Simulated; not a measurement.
# Zr6C6, a composed functional: a self-consistent calculation at fixed positions

Program: an electronic-structure code (development build), plane waves with its own PAW datasets. The cell is a slab in vacuum. It was generated, and needn't be a real material.

## Input

Lengths are in Å, energies in eV and positions fractional. Keys for the starting density, mixing and convergence are left out.

```yaml
crystal:
  lattice:
    - [3.315822, 0.0, 0.0]
    - [1.665262, 2.86318, 0.0]
    - [0.0, 0.0, 31.61072375]
  atoms:
    - { symbol: Zr, position: [0.089868, 0.111098, 0.26889609] }
    - { symbol: Zr, position: [0.365048, 0.47014, 0.35036374] }
    - { symbol: Zr, position: [0.787465, 0.749812, 0.43110188] }
    - { symbol: Zr, position: [0.122599, 0.047537, 0.51435003] }
    - { symbol: Zr, position: [0.445456, 0.345731, 0.60697992] }
    - { symbol: Zr, position: [0.741993, 0.742123, 0.68447118] }
    - { symbol: C, position: [0.720241, 0.725302, 0.31028421] }
    - { symbol: C, position: [0.100691, 0.05363, 0.3899288] }
    - { symbol: C, position: [0.426581, 0.344144, 0.48103139] }
    - { symbol: C, position: [0.756414, 0.752437, 0.55789075] }
    - { symbol: C, position: [0.027951, 0.115077, 0.64113743] }
    - { symbol: C, position: [0.470349, 0.359563, 0.73110391] }
kpoints:
  mp_grid: { grid: [6, 6, 1], shift: [0.5, 0.0, 0.0] }
magnetization:
  spin_polarized: false
scf:
  occupations: { method: fermi_dirac }
  lower_state_search: "off"
hamiltonian:
  pseudopotentials: { kind: paw }
  xc: { exchange: { pbe: 0.45, rpw86: 0.55 }, correlation: lyp }
efield:
  axis: 3
  dipole_correction: true
basis:
  ecutwfc: 420
```

## Result

- Free energy: -26741.5712 eV per cell, -2228.4643 eV per atom (its zero depends on the PAW datasets)
- Energy extrapolated to zero smearing: -26741.4554 eV per cell
- Valence electrons: 96
- k-points at the start of the run: 18
- Spin: not polarised

Electrons near each atom are the smooth valence density's integral over a sphere (radii in Å: Zr 1.40, C 1.06). The spheres may overlap, only waves up to 11 Å⁻¹ are summed, and the values aren't ionic charges.

| Atom | Electrons |
|---|---|
| Zr 1 | 10.17 |
| Zr 2 | 10.54 |
| Zr 3 | 10.30 |
| Zr 4 | 10.52 |
| Zr 5 | 10.52 |
| Zr 6 | 10.27 |
| C 7 | 4.00 |
| C 8 | 4.03 |
| C 9 | 4.02 |
| C 10 | 3.79 |
| C 11 | 4.11 |
| C 12 | 3.30 |

Long-wave Fourier components of the smooth valence density, as its integral over the cell times exp(-iG·r), in electrons:

| h k l | d, Å | Re | Im |
|---|---|---|---|
| 0 0 1 | 31.611 | -60.3 | -5.29 |
| 0 0 2 | 15.805 | -1.11 | 0.88 |
| 0 0 3 | 10.537 | 20.8 | 4.06 |
| 0 0 4 | 7.903 | -1.04 | 0.33 |
| 0 0 5 | 6.322 | -11.0 | -5.72 |
| 0 0 6 | 5.269 | 2.38 | 1.90 |
| 0 0 7 | 4.516 | 2.63 | 4.31 |
| 0 0 8 | 3.951 | 4.40 | -2.29 |
| 0 0 9 | 3.512 | -7.67 | -2.55 |
| 0 0 10 | 3.161 | 2.01 | -2.06 |
| 0 0 11 | 2.874 | 0.21 | 13.4 |
| 1 1 0 | 2.873 | -2.76 | 0.64 |
| 1 0 0 | 2.866 | 0.38 | -0.56 |
| 0 1 0 | 2.863 | 1.67 | -1.08 |

This state isn't known to be the ground state.
